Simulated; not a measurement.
# LaPt, PBE: a self-consistent calculation at fixed positions

Program: an electronic-structure code (development build), plane waves with its own PAW datasets. The cell is a known structure type with other elements put in, then strained and with its atoms displaced. It was generated, and needn't be a real material.

## Input

Lengths are in Å, energies in eV and positions fractional. Keys for the starting density, mixing and convergence are left out.

```yaml
crystal:
  lattice:
    - [3.811558, -0.015432, 0.007955]
    - [-0.015432, 3.615279, -0.033925]
    - [0.007955, -0.033925, 3.648549]
  atoms:
    - { symbol: La, position: [0.986125, 0.953039, 0.159872] }
    - { symbol: Pt, position: [0.473517, 0.432485, 0.514168] }
kpoints:
  mp_grid: { grid: [5, 5, 5], shift: [0.0, 0.0, 0.0] }
magnetization:
  spin_polarized: false
scf:
  occupations: { method: gaussian, width: 0.0463 }
  lower_state_search: "off"
hamiltonian:
  pseudopotentials: { kind: paw }
  xc: pbe
basis:
  ecutwfc: 420
```

## Result

- Free energy: -18774.8894 eV per cell, -9387.4447 eV per atom (its zero depends on the PAW datasets)
- Energy extrapolated to zero smearing: -18774.8872 eV per cell
- Valence electrons: 29
- k-points at the start of the run: 63
- Spin: not polarised

Electrons near each atom are the smooth valence density's integral over a sphere (radii in Å: La 1.40, Pt 1.40). The spheres may overlap, only waves up to 11 Å⁻¹ are summed, and the values aren't ionic charges.

| Atom | Electrons |
|---|---|
| La 1 | 8.32 |
| Pt 2 | 16.99 |

Long-wave Fourier components of the smooth valence density, as its integral over the cell times exp(-iG·r), in electrons:

| h k l | d, Å | Re | Im |
|---|---|---|---|
| 1 0 0 | 3.811 | -7.33 | -1.69 |
| 0 0 1 | 3.648 | -9.86 | -3.46 |
| 0 1 0 | 3.615 | -6.52 | -3.71 |
| 1 0 1 | 2.641 | 11.4 | -1.72 |
| 1 -1 0 | 2.634 | 12.2 | -3.06 |
| 1 0 -1 | 2.630 | 10.6 | 5.13 |
| 1 1 0 | 2.612 | 10.6 | 6.37 |
| 0 1 -1 | 2.592 | 8.93 | 7.47 |
| 0 1 1 | 2.544 | 10.8 | 1.14 |
| 1 -1 1 | 2.152 | -6.04 | 0.64 |
| 1 1 -1 | 2.135 | -5.13 | -2.60 |
| 1 -1 -1 | 2.119 | -5.58 | 2.47 |
| 1 1 1 | 2.113 | -4.59 | -4.38 |
| 2 0 0 | 1.906 | 6.57 | 2.09 |

This state isn't known to be the ground state.
